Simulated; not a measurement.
# Gd2Cs2Ti2Se6, a composed functional: a self-consistent calculation at fixed positions

Program: an electronic-structure code (development build), plane waves with its own PAW datasets. The cell is a known structure type with other elements put in, at an estimated volume. It was generated, and needn't be a real material.

## Input

Lengths are in Å, energies in eV and positions fractional. Keys for the starting density, mixing and convergence are left out.

```yaml
crystal:
  lattice:
    - [4.21579359, 0.0, 0.0]
    - [2.10789629, -7.80026179, 0.0]
    - [0.0, 0.0, -10.99156924]
  atoms:
    - { symbol: Gd, position: [0.0, 0.0, 0.0] }
    - { symbol: Gd, position: [0.0, 0.0, 0.5] }
    - { symbol: Cs, position: [0.74231, 0.51538, 0.75] }
    - { symbol: Cs, position: [0.25769, 0.48462, 0.25] }
    - { symbol: Ti, position: [0.45829, 0.08342, 0.75] }
    - { symbol: Ti, position: [0.54171, 0.91658, 0.25] }
    - { symbol: Se, position: [0.37863, 0.24274, 0.95287] }
    - { symbol: Se, position: [0.62137, 0.75726, 0.45287] }
    - { symbol: Se, position: [0.62137, 0.75726, 0.04713] }
    - { symbol: Se, position: [0.37863, 0.24274, 0.54713] }
    - { symbol: Se, position: [0.0596, 0.8808, 0.75] }
    - { symbol: Se, position: [0.9404, 0.1192, 0.25] }
kpoints:
  mp_grid: { grid: [5, 3, 2], shift: [0.5, 0.5, 0.0] }
magnetization:
  spin_polarized: false
scf:
  occupations: { method: gaussian, width: 0.0822 }
  lower_state_search: "off"
hamiltonian:
  pseudopotentials: { kind: paw }
  xc: { exchange: { slater: 0.86, pbe: 0.14 }, correlation: pbe }
basis:
  ecutwfc: 420
```

## Result

- Free energy: -66182.4620 eV per cell, -5515.2052 eV per atom (its zero depends on the PAW datasets)
- Energy extrapolated to zero smearing: -66182.2560 eV per cell
- Valence electrons: 174
- k-points at the start of the run: 16
- Spin: not polarised

Electrons near each atom are the smooth valence density's integral over a sphere (radii in Å: Gd 1.40, Cs 1.40, Ti 1.40, Se 1.40). The spheres may overlap, only waves up to 11 Å⁻¹ are summed, and the values aren't ionic charges.

| Atom | Electrons |
|---|---|
| Gd 1 | 15.87 |
| Gd 2 | 15.87 |
| Cs 3 | 6.67 |
| Cs 4 | 6.67 |
| Ti 5 | 10.78 |
| Ti 6 | 10.78 |
| Se 7 | 14.99 |
| Se 8 | 14.99 |
| Se 9 | 14.99 |
| Se 10 | 14.99 |
| Se 11 | 15.05 |
| Se 12 | 15.05 |

Long-wave Fourier components of the smooth valence density, as its integral over the cell times exp(-iG·r), in electrons:

| h k l | d, Å | Re | Im |
|---|---|---|---|
| 0 1 0 | 7.800 | 61.4 | 0.00 |
| 0 1 1 | 6.361 | 6.35 | 0.00 |
| 0 1 -1 | 6.361 | -6.35 | 0.00 |
| 0 0 2 | 5.496 | 16.1 | 0.00 |
| 0 1 2 | 4.493 | 4.41 | 0.00 |
| 0 1 -2 | 4.493 | 4.41 | 0.00 |
| 1 0 0 | 4.070 | -4.80 | 0.00 |
| 1 1 0 | 4.070 | -4.80 | 0.00 |
| 0 2 0 | 3.900 | -5.39 | 0.00 |
| 1 0 1 | 3.817 | 14.7 | 0.00 |
| 1 0 -1 | 3.817 | -14.7 | 0.00 |
| 1 1 1 | 3.817 | -14.7 | 0.00 |
| 1 1 -1 | 3.817 | 14.7 | 0.00 |
| 0 2 1 | 3.676 | -7.06 | 0.00 |

This state isn't known to be the ground state.
